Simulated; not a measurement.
# BaVO3, a composed functional: a self-consistent calculation at fixed positions

Program: an electronic-structure code (development build), plane waves with its own PAW datasets. The cell is a known structure type with other elements put in, at an estimated volume. It was generated, and needn't be a real material.

## Input

Lengths are in Å, energies in eV and positions fractional. Keys for the starting density, mixing and convergence are left out.

```yaml
crystal:
  lattice:
    - [-3.93144707, 0.0, 0.0]
    - [0.0, -2.80066719, 2.8105878]
    - [0.0, 2.80066719, 2.8105878]
  atoms:
    - { symbol: Ba, position: [0.0, 0.0, 0.0] }
    - { symbol: V, position: [0.5, 0.517, 0.517] }
    - { symbol: O, position: [0.0, 0.489, 0.489] }
    - { symbol: O, position: [0.5, 0.99233, 0.50453] }
    - { symbol: O, position: [0.5, 0.50453, 0.99233] }
kpoints:
  mp_grid: { grid: [5, 5, 5], shift: [0.5, 0.5, 0.5] }
magnetization:
  spin_polarized: false
scf:
  occupations: { method: fermi_dirac }
  lower_state_search: "off"
hamiltonian:
  pseudopotentials: { kind: paw }
  xc: { exchange: r2scan, correlation: pbesol }
basis:
  ecutwfc: 500
```

## Result

- Free energy: -10612.1707 eV per cell, -2122.4341 eV per atom (its zero depends on the PAW datasets)
- Energy extrapolated to zero smearing: -10612.1514 eV per cell
- Valence electrons: 41
- k-points at the start of the run: 27
- Spin: not polarised

Electrons near each atom are the smooth valence density's integral over a sphere (radii in Å: Ba 1.40, V 1.40, O 0.95). The spheres may overlap, only waves up to 11 Å⁻¹ are summed, and the values aren't ionic charges.

| Atom | Electrons |
|---|---|
| Ba 1 | 7.45 |
| V 2 | 13.03 |
| O 3 | 5.75 |
| O 4 | 5.75 |
| O 5 | 5.75 |

Long-wave Fourier components of the smooth valence density, as the integral over the cell of the density times exp(-iG·r), in electrons:

| h k l | d, Å | Re | Im |
|---|---|---|---|
| 0 0 1 | 3.968 | -9.51 | 1.08 |
| 0 1 0 | 3.968 | -9.51 | 1.08 |
| 1 0 0 | 3.931 | -9.56 | 0.00 |
| 0 1 1 | 2.811 | 6.22 | -1.26 |
| 0 1 -1 | 2.801 | 6.43 | 0.00 |
| 1 0 1 | 2.793 | 6.35 | -1.47 |
| 1 0 -1 | 2.793 | 6.35 | 1.47 |
| 1 1 0 | 2.793 | 6.35 | -1.47 |
| 1 -1 0 | 2.793 | 6.35 | 1.47 |
| 1 1 1 | 2.286 | 6.14 | 2.06 |
| 1 -1 -1 | 2.286 | 6.14 | -2.06 |
| 1 1 -1 | 2.281 | 5.98 | 0.00 |
| 1 -1 1 | 2.281 | 5.98 | 0.00 |
| 0 0 2 | 1.984 | 15.3 | -0.64 |

This state isn't known to be the ground state.
